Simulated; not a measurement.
# Ga4Sr, PBE with spin-orbit coupling: a self-consistent calculation at fixed positions

Program: an electronic-structure code (development build), plane waves with its own PAW datasets. The cell is a known structure type with other elements put in, then strained and with its atoms displaced. It was generated, and needn't be a real material.

## Input

Lengths are in Å, energies in eV and positions fractional. Keys for the starting density, mixing and convergence are left out.

```yaml
crystal:
  lattice:
    - [-0.087936, 4.695053, 0.027769]
    - [4.463308, -0.087936, 0.013599]
    - [2.171567, 2.270644, -5.213842]
  atoms:
    - { symbol: Ga, position: [0.789014, 0.254281, 0.476894] }
    - { symbol: Ga, position: [0.223773, 0.764227, 0.529686] }
    - { symbol: Ga, position: [0.403123, 0.400369, 0.200005] }
    - { symbol: Ga, position: [0.618184, 0.613894, 0.763154] }
    - { symbol: Sr, position: [0.982712, 0.943578, 0.999256] }
kpoints:
  mp_grid: { grid: [4, 5, 4], shift: [0.0, 0.0, 0.0] }
magnetization:
  noncollinear: true
  spin_orbit: true
scf:
  occupations: { method: fermi_dirac, width: 0.0971 }
hamiltonian:
  pseudopotentials: { kind: paw_fr }
  xc: pbe
basis:
  ecutwfc: 420
```

## Result

- Free energy: -18678.8478 eV per cell, -3735.7696 eV per atom (its zero depends on the PAW datasets)
- Energy extrapolated to zero smearing: -18678.8263 eV per cell
- Valence electrons: 62
- k-points at the start of the run: 42
- Spin: spinor wavefunctions, with every site's spin moment under 0.01 μB

Electrons near each atom are the smooth valence density's integral over a sphere (radii in Å: Ga 1.40, Sr 1.40). The spheres may overlap, only waves up to 11 Å⁻¹ are summed, and the values aren't ionic charges.

| Atom | Electrons |
|---|---|
| Ga 1 | 11.96 |
| Ga 2 | 11.96 |
| Ga 3 | 12.12 |
| Ga 4 | 12.20 |
| Sr 5 | 8.08 |

Long-wave Fourier components of the smooth valence density, as its integral over the cell times exp(-iG·r), in electrons:

| h k l | d, Å | Re | Im |
|---|---|---|---|
| 0 0 1 | 5.234 | -10.5 | 1.00 |
| 1 0 0 | 4.302 | -5.89 | 1.66 |
| 1 0 1 | 4.262 | -10.8 | -0.01 |
| 0 1 0 | 4.113 | -9.96 | 2.91 |
| 0 1 1 | 4.094 | -14.3 | 1.40 |
| 1 -1 0 | 3.297 | 5.46 | -2.01 |
| 1 1 1 | 3.173 | 4.42 | 4.51 |
| 1 0 -1 | 2.817 | 5.81 | -0.89 |
| 1 -1 -1 | 2.795 | 23.4 | -0.89 |
| 1 -1 1 | 2.785 | 24.9 | -0.70 |
| 1 0 2 | 2.784 | 10.1 | 2.03 |
| 0 1 -1 | 2.757 | 14.0 | 0.08 |
| 0 1 2 | 2.740 | 18.1 | 2.37 |
| 1 1 0 | 2.729 | 24.3 | -0.29 |

This state isn't known to be the ground state.
